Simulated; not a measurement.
# Ir2Ga2, RPBE: a self-consistent calculation at fixed positions

Program: an electronic-structure code (development build), plane waves with its own PAW datasets. The cell is strained, with displaced atoms. It was generated, and needn't be a real material.

## Input

Lengths are in Å, energies in eV and positions fractional. Keys for the starting density, mixing and convergence are left out.

```yaml
crystal:
  lattice:
    - [3.10663, -0.022073, -3.046875]
    - [-0.009379, 3.092533, 0.012694]
    - [3.118195, 0.003315, 3.058439]
  atoms:
    - { symbol: Ir, position: [0.020717, 0.501804, 0.575462] }
    - { symbol: Ir, position: [0.457498, 0.448635, 0.008933] }
    - { symbol: Ga, position: [0.982068, 0.992849, 0.991499] }
    - { symbol: Ga, position: [0.498267, 0.940183, 0.547344] }
kpoints:
  mp_grid: { grid: [4, 6, 4], shift: [0.5, 0.5, 0.5] }
magnetization:
  spin_polarized: false
scf:
  occupations: { method: fermi_dirac }
  lower_state_search: "off"
hamiltonian:
  pseudopotentials: { kind: paw }
  xc: rpbe
basis:
  ecutwfc: 420
```

## Result

- Free energy: -31475.1505 eV per cell, -7868.7876 eV per atom (its zero depends on the PAW datasets)
- Energy extrapolated to zero smearing: -31475.1267 eV per cell
- Valence electrons: 60
- k-points at the start of the run: 48
- Spin: not polarised

Electrons near each atom are the smooth valence density's integral over a sphere (radii in Å: Ir 1.40, Ga 1.40). The spheres may overlap, only waves up to 11 Å⁻¹ are summed, and the values aren't ionic charges.

| Atom | Electrons |
|---|---|
| Ir 1 | 16.18 |
| Ir 2 | 16.06 |
| Ga 3 | 12.57 |
| Ga 4 | 12.41 |

Long-wave Fourier components of the smooth valence density, as its integral over the cell times exp(-iG·r), in electrons:

| h k l | d, Å | Re | Im |
|---|---|---|---|
| 0 0 1 | 4.367 | 1.89 | 8.99 |
| 1 0 0 | 4.350 | 0.29 | -4.08 |
| 1 0 1 | 3.112 | -0.60 | 2.65 |
| 0 1 0 | 3.092 | -2.25 | 0.67 |
| 1 0 -1 | 3.053 | -1.31 | -3.36 |
| 1 -1 0 | 2.533 | 0.56 | 3.98 |
| 0 1 1 | 2.526 | -0.69 | -5.89 |
| 0 1 -1 | 2.522 | 1.52 | -4.57 |
| 1 1 0 | 2.509 | -0.80 | 3.87 |
| 1 -1 1 | 2.200 | 25.4 | -8.15 |
| 1 1 1 | 2.187 | 25.7 | 1.76 |
| 0 0 2 | 2.183 | 23.8 | -9.44 |
| 1 -1 -1 | 2.182 | 27.5 | 1.89 |
| 2 0 0 | 2.175 | 26.5 | 3.45 |

This state isn't known to be the ground state.
